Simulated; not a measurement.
# PbCrO3, a composed functional: a self-consistent calculation at fixed positions

Program: an electronic-structure code (development build), plane waves with its own PAW datasets. The cell is a known structure type with other elements put in, at an estimated volume. It was generated, and needn't be a real material.

## Input

Lengths are in Å, energies in eV and positions fractional. Keys for the starting density, mixing and convergence are left out.

```yaml
crystal:
  lattice:
    - [3.98052406, 0.0, 0.0]
    - [0.0, 3.98052406, 0.0]
    - [0.0, 0.0, 3.98052406]
  atoms:
    - { symbol: Pb, position: [0.0, 0.0, 0.0], spin: 0.0 }
    - { symbol: Cr, position: [0.5, 0.5, 0.5], spin: 3.0 }
    - { symbol: O, position: [0.0, 0.5, 0.5], spin: 0.0 }
    - { symbol: O, position: [0.5, 0.0, 0.5], spin: 0.0 }
    - { symbol: O, position: [0.5, 0.5, 0.0], spin: 0.0 }
kpoints:
  mp_grid: { grid: [5, 5, 5], shift: [0, 0, 0] }
magnetization:
  spin_polarized: true
scf:
  occupations: { method: cold, width: 0.0848 }
hamiltonian:
  pseudopotentials: { kind: paw }
  xc:
    exchange: pbe
    correlation: pbe
    exx: { coeff: 0.157, omega: 0.312 }
basis:
  ecutwfc: 420
```

## Result

- Free energy: -16986.9744 eV per cell, -3397.3949 eV per atom (its zero depends on the PAW datasets)
- Energy extrapolated to zero smearing: -16986.9752 eV per cell
- Valence electrons: 46
- k-points at the start of the run: 10
- Spin: collinear
- Total spin moment of the cell: about 2.0 μB

Electrons near each atom are the smooth valence density's integral over a sphere (radii in Å: Pb 1.40, Cr 1.40, O 0.95). The spheres may overlap, only waves up to 11 Å⁻¹ are summed, and the values aren't ionic charges. The spin moments are the program's own, from other spheres that don't overlap.

| Atom | Electrons | Spin moment, μB |
|---|---|---|
| Pb 1 | 11.70 | -0.03 |
| Cr 2 | 13.89 | 1.96 |
| O 3 | 5.64 | -0.09 |
| O 4 | 5.64 | -0.10 |
| O 5 | 5.64 | -0.09 |

Long-wave Fourier components of the smooth valence density, as its integral over the cell times exp(-iG·r), in electrons:

| h k l | d, Å | Re | Im |
|---|---|---|---|
| 0 0 1 | 3.981 | -6.42 | 0.00 |
| 0 1 0 | 3.981 | -6.45 | 0.00 |
| 1 0 0 | 3.981 | -6.42 | 0.00 |
| 0 1 1 | 2.815 | 11.4 | 0.00 |
| 0 1 -1 | 2.815 | 11.4 | 0.00 |
| 1 0 1 | 2.815 | 11.4 | 0.00 |
| 1 0 -1 | 2.815 | 11.4 | 0.00 |
| 1 1 0 | 2.815 | 11.4 | 0.00 |
| 1 -1 0 | 2.815 | 11.4 | 0.00 |
| 1 1 1 | 2.298 | 8.63 | 0.00 |
| 1 1 -1 | 2.298 | 8.63 | 0.00 |
| 1 -1 1 | 2.298 | 8.63 | 0.00 |
| 1 -1 -1 | 2.298 | 8.63 | 0.00 |
| 0 0 2 | 1.990 | 19.7 | 0.00 |

This state isn't known to be the ground state.
